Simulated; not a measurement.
# PdRb2Br6, PBE: a self-consistent calculation at fixed positions

Program: an electronic-structure code (development build), plane waves with its own PAW datasets. The cell is strained, with displaced atoms. It was generated, and needn't be a real material.

## Input

Lengths are in Å, energies in eV and positions fractional. Keys for the starting density, mixing and convergence are left out.

```yaml
crystal:
  lattice:
    - [0.063734, 4.945113, 4.996675]
    - [5.029408, 0.020988, 5.03942]
    - [5.025609, 4.984059, 0.024787]
  atoms:
    - { symbol: Pd, position: [0.97581, 0.026373, 0.012257] }
    - { symbol: Rb, position: [0.263842, 0.287348, 0.237215] }
    - { symbol: Rb, position: [0.728602, 0.77876, 0.722048] }
    - { symbol: Br, position: [0.774413, 0.226639, 0.274892] }
    - { symbol: Br, position: [0.282503, 0.718072, 0.241805] }
    - { symbol: Br, position: [0.241614, 0.723371, 0.767569] }
    - { symbol: Br, position: [0.767626, 0.224484, 0.760689] }
    - { symbol: Br, position: [0.22266, 0.269889, 0.774634] }
    - { symbol: Br, position: [0.76469, 0.739641, 0.2496] }
kpoints:
  mp_grid: { grid: [3, 3, 3], shift: [0.5, 0.0, 0.0] }
magnetization:
  spin_polarized: false
scf:
  occupations: { method: fermi_dirac }
  lower_state_search: "off"
hamiltonian:
  pseudopotentials: { kind: paw }
  xc: pbe
basis:
  ecutwfc: 420
```

## Result

- Free energy: -30213.9422 eV per cell, -3357.1047 eV per atom (its zero depends on the PAW datasets)
- Energy extrapolated to zero smearing: -30213.9126 eV per cell
- Valence electrons: 78
- k-points at the start of the run: 14
- Spin: not polarised

Electrons near each atom are the smooth valence density's integral over a sphere (radii in Å: Pd 1.40, Rb 1.40, Br 1.40). The spheres may overlap, only waves up to 11 Å⁻¹ are summed, and the values aren't ionic charges.

| Atom | Electrons |
|---|---|
| Pd 1 | 17.44 |
| Rb 2 | 7.48 |
| Rb 3 | 7.47 |
| Br 4 | 6.16 |
| Br 5 | 6.03 |
| Br 6 | 6.01 |
| Br 7 | 6.19 |
| Br 8 | 6.09 |
| Br 9 | 6.07 |

Long-wave Fourier components of the smooth valence density, as its integral over the cell times exp(-iG·r), in electrons:

| h k l | d, Å | Re | Im |
|---|---|---|---|
| 1 1 1 | 5.798 | 16.7 | -1.47 |
| 0 1 0 | 5.765 | 13.7 | -2.40 |
| 0 0 1 | 5.760 | 16.3 | -1.35 |
| 1 0 0 | 5.700 | 16.0 | 2.32 |
| 1 1 0 | 5.005 | 12.4 | 3.37 |
| 0 1 1 | 4.995 | 11.4 | -2.16 |
| 1 0 1 | 4.954 | 12.2 | -1.32 |
| 1 2 1 | 3.560 | 14.4 | -4.72 |
| 1 1 2 | 3.539 | 14.9 | -1.36 |
| 0 1 -1 | 3.527 | 14.5 | -4.11 |
| 2 1 1 | 3.514 | 14.7 | 1.19 |
| 1 0 -1 | 3.512 | 15.0 | -0.63 |
| 1 -1 0 | 3.496 | 14.7 | 10.7 |
| 1 2 2 | 3.031 | 9.35 | -3.16 |

This state isn't known to be the ground state.
